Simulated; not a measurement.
# Re2YAl3, PBE: a self-consistent calculation at fixed positions

Program: an electronic-structure code (development build), plane waves with its own PAW datasets. The cell is a known structure type with other elements put in, at an estimated volume. It was generated, and needn't be a real material.

## Input

Lengths are in Å, energies in eV and positions fractional. Keys for the starting density, mixing and convergence are left out.

```yaml
crystal:
  lattice:
    - [5.379537, 0.0, 0.0]
    - [-2.689769, 4.658819, 0.0]
    - [0.0, 0.0, 4.127982]
  atoms:
    - { symbol: Re, position: [0.3333, 0.6667, 0.0] }
    - { symbol: Re, position: [0.6666, 0.3333, 0.0] }
    - { symbol: "Y", position: [0.0, 0.0, 0.0] }
    - { symbol: Al, position: [0.5, 0.0, 0.5] }
    - { symbol: Al, position: [0.5, 0.5, 0.5] }
    - { symbol: Al, position: [0.0, 0.5, 0.5] }
kpoints:
  mp_grid: { grid: [4, 4, 4], shift: [0.0, 0.0, 0.0] }
magnetization:
  spin_polarized: false
scf:
  occupations: { method: fermi_dirac, width: 0.0366 }
  lower_state_search: "off"
hamiltonian:
  pseudopotentials: { kind: paw }
  xc: pbe
basis:
  ecutwfc: 420
```

## Result

- Free energy: -27198.7657 eV per cell, -4533.1276 eV per atom (its zero depends on the PAW datasets)
- Energy extrapolated to zero smearing: -27198.7572 eV per cell
- Valence electrons: 50
- k-points at the start of the run: 21
- Spin: not polarised

Electrons near each atom are the smooth valence density's integral over a sphere (radii in Å: Re 1.40, Y 1.40, Al 1.40). The spheres may overlap, only waves up to 11 Å⁻¹ are summed, and the values aren't ionic charges.

| Atom | Electrons |
|---|---|
| Re 1 | 13.78 |
| Re 2 | 13.78 |
| Y 3 | 8.94 |
| Al 4 | 2.61 |
| Al 5 | 2.61 |
| Al 6 | 2.61 |

Long-wave Fourier components of the smooth valence density, as its integral over the cell times exp(-iG·r), in electrons:

| h k l | d, Å | Re | Im |
|---|---|---|---|
| 0 1 0 | 4.659 | -5.48 | 0.00 |
| 1 0 0 | 4.659 | -5.48 | 0.00 |
| 1 -1 0 | 4.659 | -5.48 | 0.00 |
| 0 0 1 | 4.128 | 25.0 | 0.00 |
| 0 1 1 | 3.090 | -2.36 | 0.00 |
| 0 1 -1 | 3.090 | -2.36 | 0.00 |
| 1 0 1 | 3.090 | -2.37 | 0.00 |
| 1 0 -1 | 3.090 | -2.37 | 0.00 |
| 1 -1 1 | 3.090 | -2.37 | 0.00 |
| 1 -1 -1 | 3.090 | -2.37 | 0.00 |
| 1 1 0 | 2.690 | 18.7 | 0.00 |
| 1 -2 0 | 2.690 | 18.7 | 0.00 |
| 2 -1 0 | 2.690 | 18.7 | 0.01 |
| 0 2 0 | 2.329 | -2.09 | 0.00 |

This state isn't known to be the ground state.
